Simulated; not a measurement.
# H2O2TiC2, r2SCAN: a self-consistent calculation at fixed positions

Program: an electronic-structure code (development build), plane waves with its own PAW datasets. The cell is a known structure type with other elements put in, at an estimated volume. It was generated, and needn't be a real material.

## Input

Lengths are in Å, energies in eV and positions fractional. Keys for the starting density, mixing and convergence are left out.

```yaml
crystal:
  lattice:
    - [1.35803014, 2.35217682, 0.0]
    - [-1.35803014, 2.35217682, 0.0]
    - [0.0, 0.0, 28.82318024]
  atoms:
    - { symbol: H, position: [0.66667, 0.66666, 0.38513] }
    - { symbol: O, position: [0.66667, 0.66666, 0.41812] }
    - { symbol: Ti, position: [0.0, 0.0, 0.45845], spin: 1.0 }
    - { symbol: O, position: [0.33333, 0.33334, 0.49822] }
    - { symbol: H, position: [0.33333, 0.33334, 0.53131] }
    - { symbol: C, position: [0.0, 0.0, 0.61768] }
    - { symbol: C, position: [0.33333, 0.33334, 0.61769] }
kpoints:
  mp_grid: { grid: [8, 8, 1], shift: [0.0, 0.0, 0.5] }
magnetization:
  spin_polarized: true
scf:
  occupations: { method: fermi_dirac }
hamiltonian:
  pseudopotentials: { kind: paw }
  xc: r2scan
basis:
  ecutwfc: 500
```

## Result

- Free energy: -4177.3438 eV per cell, -596.7634 eV per atom (its zero depends on the PAW datasets)
- Energy extrapolated to zero smearing: -4177.3186 eV per cell
- Valence electrons: 34
- k-points at the start of the run: 10
- Spin: collinear, with every site's spin moment under 0.01 μB

Electrons near each atom are the smooth valence density's integral over a sphere (radii in Å: H 0.66, O 0.95, Ti 1.40, C 1.06). The spheres may overlap, only waves up to 11 Å⁻¹ are summed, and the values aren't ionic charges.

| Atom | Electrons |
|---|---|
| H 1 | 1.09 |
| O 2 | 6.08 |
| Ti 3 | 12.61 |
| O 4 | 6.09 |
| H 5 | 1.08 |
| C 6 | 4.11 |
| C 7 | 4.12 |

Long-wave Fourier components of the smooth valence density, as its integral over the cell times exp(-iG·r), in electrons:

| h k l | d, Å | Re | Im |
|---|---|---|---|
| 0 0 1 | 28.823 | -30.3 | -1.17 |
| 0 0 2 | 14.412 | 20.8 | 3.84 |
| 0 0 3 | 9.608 | -9.69 | -8.24 |
| 0 0 4 | 7.206 | 1.17 | 13.0 |
| 0 0 5 | 5.765 | 2.49 | -15.8 |
| 0 0 6 | 4.804 | -1.71 | 15.0 |
| 0 0 7 | 4.118 | -1.15 | -10.7 |
| 0 0 8 | 3.603 | 3.48 | 4.60 |
| 0 0 9 | 3.203 | -3.79 | 0.85 |
| 0 0 10 | 2.882 | 2.21 | -3.76 |
| 0 0 11 | 2.620 | 0.07 | 3.67 |
| 0 0 12 | 2.402 | -1.73 | -1.57 |
| 1 0 0 | 2.352 | 2.65 | -1.43 |
| 1 1 0 | 2.352 | 2.65 | 1.43 |

This state isn't known to be the ground state.
